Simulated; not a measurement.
# DyNi2Ge2, PBE: a self-consistent calculation at fixed positions

Program: an electronic-structure code (development build), plane waves with its own PAW datasets. The cell is a known structure type with other elements put in, at an estimated volume. It was generated, and needn't be a real material.

## Input

Lengths are in Å, energies in eV and positions fractional. Keys for the starting density, mixing and convergence are left out.

```yaml
crystal:
  lattice:
    - [0.0, 4.10727904, 0.0]
    - [4.10727904, 0.0, 0.0]
    - [2.05363901, 2.05363901, -4.99576871]
  atoms:
    - { symbol: Dy, position: [0.0, 0.0, 0.0], spin: 5.0 }
    - { symbol: Ni, position: [0.75, 0.25, 0.5], spin: 2.0 }
    - { symbol: Ni, position: [0.25, 0.75, 0.5], spin: 2.0 }
    - { symbol: Ge, position: [0.375, 0.375, 0.25] }
    - { symbol: Ge, position: [0.625, 0.625, 0.75] }
kpoints:
  mp_grid: { grid: [5, 5, 4], shift: [0.0, 0.0, 0.0] }
magnetization:
  spin_polarized: true
scf:
  occupations: { method: cold, width: 0.1704 }
hamiltonian:
  pseudopotentials: { kind: paw }
  xc: pbe
basis:
  ecutwfc: 420
```

## Result

- Free energy: -30877.9514 eV per cell, -6175.5903 eV per atom (its zero depends on the PAW datasets)
- Energy extrapolated to zero smearing: -30877.9525 eV per cell
- Valence electrons: 84
- k-points at the start of the run: 51 (the crystal's symmetry wasn't imposed)
- Spin: collinear
- Total spin moment of the cell: about 4.8 μB

Electrons near each atom are the smooth valence density's integral over a sphere (radii in Å: Dy 1.40, Ni 1.38, Ge 1.40). The spheres may overlap, only waves up to 11 Å⁻¹ are summed, and the values aren't ionic charges. The spin moments are the program's own, from other spheres that don't overlap.

| Atom | Electrons | Spin moment, μB |
|---|---|---|
| Dy 1 | 17.88 | 4.68 |
| Ni 2 | 17.78 | 0.05 |
| Ni 3 | 17.78 | 0.05 |
| Ge 4 | 13.27 | 0.00 |
| Ge 5 | 13.27 | 0.00 |

Long-wave Fourier components of the smooth valence density, as its integral over the cell times exp(-iG·r), in electrons:

| h k l | d, Å | Re | Im |
|---|---|---|---|
| 0 0 1 | 4.996 | -15.9 | 0.00 |
| 0 1 0 | 3.799 | -0.86 | 0.00 |
| 1 0 0 | 3.799 | -0.86 | 0.00 |
| 0 1 1 | 3.799 | -0.86 | 0.00 |
| 1 0 1 | 3.799 | -0.86 | 0.00 |
| 1 -1 0 | 2.904 | 4.38 | 0.00 |
| 1 1 1 | 2.904 | 4.38 | 0.00 |
| 0 1 -1 | 2.587 | 23.7 | 0.00 |
| 1 0 -1 | 2.587 | 23.7 | 0.00 |
| 0 1 2 | 2.587 | 23.7 | 0.00 |
| 1 0 2 | 2.587 | 23.7 | 0.00 |
| 1 1 0 | 2.511 | 35.6 | 0.00 |
| 1 -1 1 | 2.511 | 35.6 | 0.00 |
| 1 -1 -1 | 2.511 | 35.6 | 0.00 |

This state isn't known to be the ground state. An open f shell has many self-consistent states, and a run often ends in a higher one.
